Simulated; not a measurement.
# Li2K2Se2, revPBE: a self-consistent calculation at fixed positions

Program: an electronic-structure code (development build), plane waves with its own PAW datasets. The cell matches entry 7222979 of the Crystallography Open Database, at 1.036 times its volume per atom.

## Input

Lengths are in Å, energies in eV and positions fractional. Keys for the starting density, mixing and convergence are left out.

```yaml
crystal:
  lattice:
    - [4.569902, 0.0, 0.0]
    - [0.0, 4.569902, 0.0]
    - [0.0, 0.0, 7.325805]
  atoms:
    - { symbol: Li, position: [0.75, 0.25, 0.0] }
    - { symbol: Li, position: [0.25, 0.75, 0.0] }
    - { symbol: K, position: [0.25, 0.25, 0.6453] }
    - { symbol: K, position: [0.75, 0.75, 0.3547] }
    - { symbol: Se, position: [0.25, 0.25, 0.1996] }
    - { symbol: Se, position: [0.75, 0.75, 0.8004] }
kpoints:
  mp_grid: { grid: [4, 4, 3], shift: [0.5, 0.5, 0.5] }
magnetization:
  spin_polarized: false
scf:
  occupations: { method: fermi_dirac }
  lower_state_search: "off"
hamiltonian:
  pseudopotentials: { kind: paw }
  xc: revpbe
basis:
  ecutwfc: 420
```

## Result

- Free energy: -14446.2067 eV per cell, -2407.7011 eV per atom (its zero depends on the PAW datasets)
- Energy extrapolated to zero smearing: -14446.2067 eV per cell
- Valence electrons: 56
- k-points at the start of the run: 6
- Spin: not polarised

Electrons near each atom are the smooth valence density's integral over a sphere (radii in Å: Li 1.40, K 1.40, Se 1.40). The spheres may overlap, only waves up to 11 Å⁻¹ are summed, and the values aren't ionic charges.

| Atom | Electrons |
|---|---|
| Li 1 | 2.63 |
| Li 2 | 2.63 |
| K 3 | 7.84 |
| K 4 | 7.84 |
| Se 5 | 15.04 |
| Se 6 | 15.04 |

Long-wave Fourier components of the smooth valence density, as the integral over the cell of the density times exp(-iG·r), in electrons:

| h k l | d, Å | Re | Im |
|---|---|---|---|
| 0 0 1 | 7.326 | 5.06 | 0.00 |
| 0 1 1 | 3.877 | -14.5 | 0.00 |
| 0 1 -1 | 3.877 | 14.5 | 0.00 |
| 1 0 1 | 3.877 | -14.5 | 0.00 |
| 1 0 -1 | 3.877 | 14.5 | 0.00 |
| 0 0 2 | 3.663 | -18.9 | 0.00 |
| 1 1 0 | 3.231 | -30.0 | 0.00 |
| 1 -1 0 | 3.231 | 30.0 | 0.00 |
| 1 1 1 | 2.957 | 3.08 | 0.00 |
| 1 1 -1 | 2.957 | 3.08 | 0.00 |
| 1 -1 1 | 2.957 | -3.08 | 0.00 |
| 1 -1 -1 | 2.957 | -3.08 | 0.00 |
| 0 1 2 | 2.858 | -21.8 | 0.00 |
| 0 1 -2 | 2.858 | 21.8 | 0.00 |

This state isn't known to be the ground state.
